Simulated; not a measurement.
# OC, a composed functional: a self-consistent calculation at fixed positions

Program: an electronic-structure code (development build), plane waves with its own PAW datasets. The system is an isolated atom, molecule or cluster in a periodic box.

## Input

Lengths are in Å, energies in eV and positions fractional. Keys for the starting density, mixing and convergence are left out.

```yaml
crystal:
  lattice:
    - [10.989472, 0.0, 0.0]
    - [0.0, 11.218051, 0.0]
    - [0.0, 0.0, 12.082269]
  atoms:
    - { symbol: O, position: [0.503574887, 0.494633062, 0.546740792], spin: 0.0 }
    - { symbol: C, position: [0.496425113, 0.505366938, 0.453259208], spin: 2.0 }
kpoints:
  mp_grid: { grid: [1, 1, 1], shift: [0, 0, 0] }
magnetization:
  spin_polarized: true
scf:
  occupations: { method: fermi_dirac }
hamiltonian:
  pseudopotentials: { kind: paw }
  xc:
    exchange: pbe
    correlation: pbe
    exx: { coeff: 0.298, omega: 0.307 }
basis:
  ecutwfc: 420
```

## Result

- Free energy: -816.2180 eV per cell, -408.1090 eV per atom (its zero depends on the PAW datasets)
- Valence electrons: 10
- k-points at the start of the run: 1
- Spin: collinear, with every site's spin moment under 0.01 μB

Electrons near each atom are the smooth valence density's integral over a sphere (radii in Å: O 0.95, C 1.06). The spheres may overlap, only waves up to 11 Å⁻¹ are summed, and the values aren't ionic charges.

| Atom | Electrons |
|---|---|
| O 1 | 6.00 |
| C 2 | 4.68 |

Long-wave Fourier components of the smooth valence density, as its integral over the cell times exp(-iG·r), in electrons:

| h k l | d, Å | Re | Im |
|---|---|---|---|
| 0 0 1 | 12.082 | -9.25 | 0.59 |
| 0 1 0 | 11.218 | -9.67 | -0.07 |
| 1 0 0 | 10.989 | -9.66 | 0.04 |
| 0 1 1 | 8.221 | 9.05 | -0.52 |
| 0 1 -1 | 8.221 | 8.85 | 0.66 |
| 1 0 1 | 8.130 | 8.88 | -0.64 |
| 1 0 -1 | 8.130 | 9.01 | 0.55 |
| 1 1 0 | 7.850 | 9.35 | 0.02 |
| 1 -1 0 | 7.850 | 9.34 | -0.11 |
| 1 1 1 | 6.583 | -8.70 | 0.57 |
| 1 1 -1 | 6.583 | -8.63 | -0.62 |
| 1 -1 1 | 6.583 | -8.49 | 0.71 |
| 1 -1 -1 | 6.583 | -8.81 | -0.48 |
| 0 0 2 | 6.041 | 7.29 | -1.19 |

This state isn't known to be the ground state.
